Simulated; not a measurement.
# S2Mo2, r2SCAN with spin-orbit coupling: a self-consistent calculation at fixed positions

Program: an electronic-structure code (development build), plane waves with its own PAW datasets. The cell is a known structure type with other elements put in, at an estimated volume. It was generated, and needn't be a real material.

## Input

Lengths are in Å, energies in eV and positions fractional. Keys for the starting density, mixing and convergence are left out.

```yaml
crystal:
  lattice:
    - [2.507973, 5.015946, 2.507973]
    - [2.507973, 0.0, 2.507973]
    - [-2.507973, 0.0, 2.507973]
  atoms:
    - { symbol: S, position: [0.0, 0.5, 0.5] }
    - { symbol: S, position: [0.5, 0.5, 0.0] }
    - { symbol: Mo, position: [0.0, 0.0, 0.0], spin: 2, spin_axis: [-0.70711, 0.0, 0.70711] }
    - { symbol: Mo, position: [0.5, 0.0, 0.5], spin: -2, spin_axis: [-0.70711, 0.0, 0.70711] }
kpoints:
  mp_grid: { grid: [4, 6, 5], shift: [0.5, 0.0, 0.5] }
magnetization:
  noncollinear: true
  spin_orbit: true
scf:
  occupations: { method: methfessel_paxton, width: 0.0171 }
hamiltonian:
  pseudopotentials: { kind: paw_fr }
  xc: r2scan
basis:
  ecutwfc: 500
```

## Result

- Free energy: -11734.7883 eV per cell, -2933.6971 eV per atom (its zero depends on the PAW datasets)
- Energy extrapolated to zero smearing: -11734.7883 eV per cell
- Valence electrons: 40
- k-points at the start of the run: 36
- Spin: spinor wavefunctions
- Total spin moment of the cell: about (0.0, 0.0, 0.0) μB

Electrons near each atom are the smooth valence density's integral over a sphere (radii in Å: S 1.32, Mo 1.40). The spheres may overlap, only waves up to 11 Å⁻¹ are summed, and the values aren't ionic charges. The spin moments are the program's own, under a smooth weight round each atom that overlaps its neighbours', so an atom can show some of a neighbour's spin and they needn't add up to the total.

| Atom | Electrons | Spin moment (x, y, z), μB |
|---|---|---|
| S 1 | 5.78 | -0.06, 0.00, 0.06 |
| S 2 | 5.78 | 0.06, 0.00, -0.06 |
| Mo 3 | 12.69 | -1.23, 0.00, 1.23 |
| Mo 4 | 12.69 | 1.23, 0.00, -1.23 |

Long-wave Fourier components of the smooth valence density, as its integral over the cell times exp(-iG·r), in electrons:

| h k l | d, Å | Re | Im |
|---|---|---|---|
| 0 1 0 | 2.896 | 9.98 | 0.00 |
| 1 0 1 | 2.896 | 9.96 | 0.00 |
| 1 0 -1 | 2.896 | 9.96 | 0.00 |
| 2 1 0 | 2.896 | 9.98 | 0.00 |
| 1 1 1 | 2.508 | 16.1 | 0.00 |
| 1 1 -1 | 2.508 | 16.1 | 0.00 |
| 2 0 0 | 2.508 | 16.3 | 0.00 |
| 2 2 0 | 1.773 | 7.67 | 0.00 |
| 0 0 2 | 1.773 | 7.66 | 0.00 |
| 1 -1 1 | 1.773 | 7.63 | 0.00 |
| 1 -1 -1 | 1.773 | 7.63 | 0.00 |
| 3 1 1 | 1.773 | 7.63 | 0.00 |
| 3 1 -1 | 1.773 | 7.63 | 0.00 |
| 0 1 -2 | 1.512 | 4.58 | 0.00 |

This state isn't known to be the ground state.
